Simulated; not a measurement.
# CsPTe6, PBE0: a self-consistent calculation at fixed positions

Program: an electronic-structure code (development build), plane waves with its own PAW datasets. The cell is a known structure type with other elements put in, at an estimated volume. It was generated, and needn't be a real material.

## Input

Lengths are in Å, energies in eV and positions fractional. Keys for the starting density, mixing and convergence are left out.

```yaml
crystal:
  lattice:
    - [4.848217, 2.799122, 3.378135]
    - [-4.848217, 2.799122, 3.378135]
    - [0.0, -5.598244, 3.378135]
  atoms:
    - { symbol: Cs, position: [0.5, 0.5, 0.5] }
    - { symbol: P, position: [0.0, 0.0, 0.0] }
    - { symbol: Te, position: [0.1993, 0.2839, 0.9179] }
    - { symbol: Te, position: [0.9179, 0.1993, 0.2839] }
    - { symbol: Te, position: [0.2839, 0.9179, 0.1993] }
    - { symbol: Te, position: [0.8007, 0.7161, 0.0821] }
    - { symbol: Te, position: [0.0821, 0.8007, 0.7161] }
    - { symbol: Te, position: [0.7161, 0.0821, 0.8007] }
kpoints:
  mp_grid: { grid: [2, 2, 2], shift: [0, 0, 0] }
magnetization:
  spin_polarized: false
scf:
  occupations: { method: fermi_dirac }
hamiltonian:
  pseudopotentials: { kind: paw }
  xc: pbe0
basis:
  ecutwfc: 420
```

## Result

The hybrid ran on the mesh above. Its free energy and density were then corrected to a 3×3×3 mesh, by adding the change that a PBE run showed between the two meshes.

- Free energy: -48326.6793 eV per cell, -6040.8349 eV per atom (its zero depends on the PAW datasets)
- Valence electrons: 110
- k-points at the start of the run: 4
- Spin: not polarised

Electrons near each atom are the smooth valence density's integral over a sphere (radii in Å: Cs 1.40, P 1.39, Te 1.40). The spheres may overlap, only waves up to 11 Å⁻¹ are summed, and the values aren't ionic charges.

| Atom | Electrons |
|---|---|
| Cs 1 | 6.69 |
| P 2 | 6.14 |
| Te 3 | 14.17 |
| Te 4 | 14.17 |
| Te 5 | 14.17 |
| Te 6 | 14.17 |
| Te 7 | 14.17 |
| Te 8 | 14.17 |

Long-wave Fourier components of the smooth valence density, as its integral over the cell times exp(-iG·r), in electrons:

| h k l | d, Å | Re | Im |
|---|---|---|---|
| 0 1 0 | 6.466 | 24.3 | 0.00 |
| 1 0 0 | 6.466 | 24.3 | 0.00 |
| 0 0 1 | 6.466 | 24.3 | 0.00 |
| 1 -1 0 | 4.848 | 8.94 | 0.00 |
| 0 1 -1 | 4.848 | 8.94 | 0.00 |
| 1 0 -1 | 4.848 | 8.94 | 0.00 |
| 0 1 1 | 4.338 | 9.07 | 0.00 |
| 1 0 1 | 4.338 | 9.07 | 0.00 |
| 1 1 0 | 4.338 | 9.07 | 0.00 |
| 1 -1 1 | 3.879 | 11.3 | 0.00 |
| 1 -1 -1 | 3.879 | 11.3 | 0.00 |
| 1 1 -1 | 3.879 | 11.3 | 0.00 |
| 1 1 1 | 3.378 | -51.5 | 0.00 |
| 0 2 0 | 3.233 | -18.5 | 0.00 |

This state isn't known to be the ground state.
